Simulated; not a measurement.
# Ba2Sn2Ag4Se8, PBE: a self-consistent calculation at fixed positions

Program: an electronic-structure code (development build), plane waves with its own PAW datasets. The cell is a slab in vacuum. It was generated, and needn't be a real material.

## Input

Lengths are in Å, energies in eV and positions fractional. Keys for the starting density, mixing and convergence are left out.

```yaml
crystal:
  lattice:
    - [6.52772, 0.0, 0.0]
    - [-1.609906, 6.242761, 0.0]
    - [0.0, 0.0, 25.44391708]
  atoms:
    - { symbol: Ba, position: [0.637068, 0.392992, 0.45757319] }
    - { symbol: Ba, position: [0.190758, 0.908851, 0.6631179] }
    - { symbol: Sn, position: [0.143355, 0.901786, 0.45801471] }
    - { symbol: Sn, position: [0.693916, 0.395216, 0.66200445] }
    - { symbol: Ag, position: [0.558427, 0.842604, 0.35533136] }
    - { symbol: Ag, position: [0.111098, 0.341378, 0.5602997] }
    - { symbol: Ag, position: [0.178751, 0.457004, 0.35776783] }
    - { symbol: Ag, position: [0.729791, 0.964322, 0.562364] }
    - { symbol: Se, position: [0.437638, 0.233838, 0.33406806] }
    - { symbol: Se, position: [0.986799, 0.731442, 0.53955883] }
    - { symbol: Se, position: [0.963446, 0.715357, 0.37568926] }
    - { symbol: Se, position: [0.503535, 0.225614, 0.580354] }
    - { symbol: Se, position: [0.120738, 0.277467, 0.46004665] }
    - { symbol: Se, position: [0.672072, 0.778714, 0.66593194] }
    - { symbol: Se, position: [0.518826, 0.869809, 0.45414964] }
    - { symbol: Se, position: [0.072132, 0.371477, 0.66087868] }
kpoints:
  mp_grid: { grid: [3, 3, 1], shift: [0.5, 0.5, 0.0] }
magnetization:
  spin_polarized: false
scf:
  occupations: { method: fermi_dirac, width: 0.0701 }
  lower_state_search: "off"
hamiltonian:
  pseudopotentials: { kind: paw }
  xc: pbe
efield:
  axis: 3
  dipole_correction: true
  amplitude: -0.202
basis:
  ecutwfc: 420
```

## Result

- Free energy: -98070.4771 eV per cell, -6129.4048 eV per atom (its zero depends on the PAW datasets)
- Energy extrapolated to zero smearing: -98070.3925 eV per cell
- Valence electrons: 252
- k-points at the start of the run: 5
- Spin: not polarised

Electrons near each atom are the smooth valence density's integral over a sphere (radii in Å: Ba 1.40, Sn 1.40, Ag 1.40, Se 1.40). The spheres may overlap, only waves up to 11 Å⁻¹ are summed, and the values aren't ionic charges.

| Atom | Electrons |
|---|---|
| Ba 1 | 7.34 |
| Ba 2 | 7.32 |
| Sn 3 | 12.43 |
| Sn 4 | 12.32 |
| Ag 5 | 17.87 |
| Ag 6 | 18.01 |
| Ag 7 | 18.02 |
| Ag 8 | 18.01 |
| Se 9 | 14.81 |
| Se 10 | 15.10 |
| Se 11 | 15.03 |
| Se 12 | 15.09 |
| Se 13 | 15.09 |
| Se 14 | 15.01 |
| Se 15 | 15.07 |
| Se 16 | 15.08 |

Long-wave Fourier components of the smooth valence density, as its integral over the cell times exp(-iG·r), in electrons:

| h k l | d, Å | Re | Im |
|---|---|---|---|
| 0 0 1 | 25.444 | -189 | 4.02 |
| 0 0 2 | 12.722 | 54.1 | -1.74 |
| 0 0 3 | 8.481 | 47.5 | -1.50 |
| 0 0 4 | 6.361 | -54.9 | -4.76 |
| 1 0 0 | 6.321 | 6.43 | -5.09 |
| 0 1 0 | 6.243 | -0.24 | -2.15 |
| 1 0 1 | 6.135 | -36.1 | 19.3 |
| 1 0 -1 | 6.135 | 13.9 | -8.04 |
| 0 1 1 | 6.063 | 5.59 | -1.06 |
| 0 1 -1 | 6.063 | -17.9 | 3.75 |
| 1 0 2 | 5.661 | 49.9 | -19.8 |
| 1 0 -2 | 5.661 | -11.2 | 7.24 |
| 0 1 2 | 5.604 | -3.87 | 0.37 |
| 0 1 -2 | 5.604 | 42.0 | -1.15 |

This state isn't known to be the ground state.
